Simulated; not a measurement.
# Bi8Te8S3Se, a composed functional: a self-consistent calculation at fixed positions

Program: an electronic-structure code (development build), plane waves with its own PAW datasets. The cell is a crystal's, with a point defect. It was generated, and needn't be a real material.

## Input

Lengths are in Å, energies in eV and positions fractional. Keys for the starting density, mixing and convergence are left out.

```yaml
crystal:
  lattice:
    - [0.85511, -6.570233, 3.776478]
    - [1.797801, -4.07238, -7.497907]
    - [9.565181, 4.397019, -0.018792]
  atoms:
    - { symbol: Bi, position: [0.403096, 0.021563, 0.174035] }
    - { symbol: Bi, position: [0.400067, 0.502356, 0.18471] }
    - { symbol: Bi, position: [0.901612, 0.245808, 0.191827] }
    - { symbol: Bi, position: [0.896311, 0.747967, 0.177429] }
    - { symbol: Bi, position: [0.105915, 0.249165, 0.815986] }
    - { symbol: Bi, position: [0.124129, 0.745951, 0.836251] }
    - { symbol: Bi, position: [0.614507, 0.993023, 0.821795] }
    - { symbol: Bi, position: [0.607676, 0.493363, 0.816033] }
    - { symbol: Te, position: [0.774033, 0.005008, 0.371629] }
    - { symbol: Te, position: [0.794325, 0.496743, 0.358245] }
    - { symbol: Te, position: [0.301958, 0.246056, 0.349124] }
    - { symbol: Te, position: [0.274338, 0.742194, 0.36641] }
    - { symbol: Te, position: [0.715997, 0.264006, 0.629477] }
    - { symbol: Te, position: [0.705183, 0.741807, 0.624962] }
    - { symbol: Te, position: [0.204612, 0.00742, 0.630224] }
    - { symbol: Te, position: [0.215325, 0.507911, 0.635294] }
    - { symbol: S, position: [0.003572, 0.013604, 0.99756] }
    - { symbol: S, position: [0.997824, 0.489472, 0.989377] }
    - { symbol: S, position: [0.488275, 0.237297, 0.996891] }
    - { symbol: Se, position: [0.475332, 0.748075, 0.996765] }
kpoints:
  mp_grid: { grid: [3, 2, 2], shift: [0.0, 0.5, 0.5] }
magnetization:
  spin_polarized: false
scf:
  occupations: { method: cold, width: 0.1174 }
  lower_state_search: "off"
hamiltonian:
  pseudopotentials: { kind: paw }
  xc: { exchange: rpbe, correlation: pbe }
total_charge: 1
basis:
  ecutwfc: 420
```

## Result

- Free energy: -163411.6025 eV per cell, -8170.5801 eV per atom (its zero depends on the PAW datasets)
- Energy extrapolated to zero smearing: -163411.6104 eV per cell
- Valence electrons: 281
- k-points at the start of the run: 6
- Spin: not polarised

Electrons near each atom are the smooth valence density's integral over a sphere (radii in Å: Bi 1.40, Te 1.40, S 1.32, Se 1.40). The spheres may overlap, only waves up to 11 Å⁻¹ are summed, and the values aren't ionic charges.

| Atom | Electrons |
|---|---|
| Bi 1 | 12.63 |
| Bi 2 | 12.60 |
| Bi 3 | 12.59 |
| Bi 4 | 12.57 |
| Bi 5 | 12.58 |
| Bi 6 | 12.57 |
| Bi 7 | 12.54 |
| Bi 8 | 12.59 |
| Te 9 | 13.96 |
| Te 10 | 13.99 |
| Te 11 | 14.04 |
| Te 12 | 13.95 |
| Te 13 | 13.97 |
| Te 14 | 13.94 |
| Te 15 | 13.96 |
| Te 16 | 13.97 |
| S 17 | 5.13 |
| S 18 | 5.13 |
| S 19 | 5.15 |
| Se 20 | 14.94 |

Long-wave Fourier components of the smooth valence density, as its integral over the cell times exp(-iG·r), in electrons:

| h k l | d, Å | Re | Im |
|---|---|---|---|
| 0 0 1 | 10.168 | -0.53 | -1.87 |
| 0 1 0 | 8.720 | -2.39 | 6.59 |
| 1 0 0 | 7.366 | -10.7 | -2.65 |
| 1 0 -1 | 6.870 | -9.87 | -5.87 |
| 0 1 -1 | 6.641 | 4.21 | 10.6 |
| 0 1 1 | 6.598 | -0.89 | 8.44 |
| 1 -1 0 | 5.633 | -3.46 | 8.52 |
| 1 1 0 | 5.622 | 2.80 | -8.89 |
| 1 1 -1 | 5.403 | -5.99 | -11.8 |
| 1 -1 -1 | 5.390 | 2.29 | 8.17 |
| 1 0 1 | 5.344 | -8.51 | -5.16 |
| 0 0 2 | 5.084 | -43.0 | 2.02 |
| 1 0 -2 | 4.806 | -8.42 | -1.40 |
| 1 -1 1 | 4.566 | -4.71 | 8.80 |

This state isn't known to be the ground state.
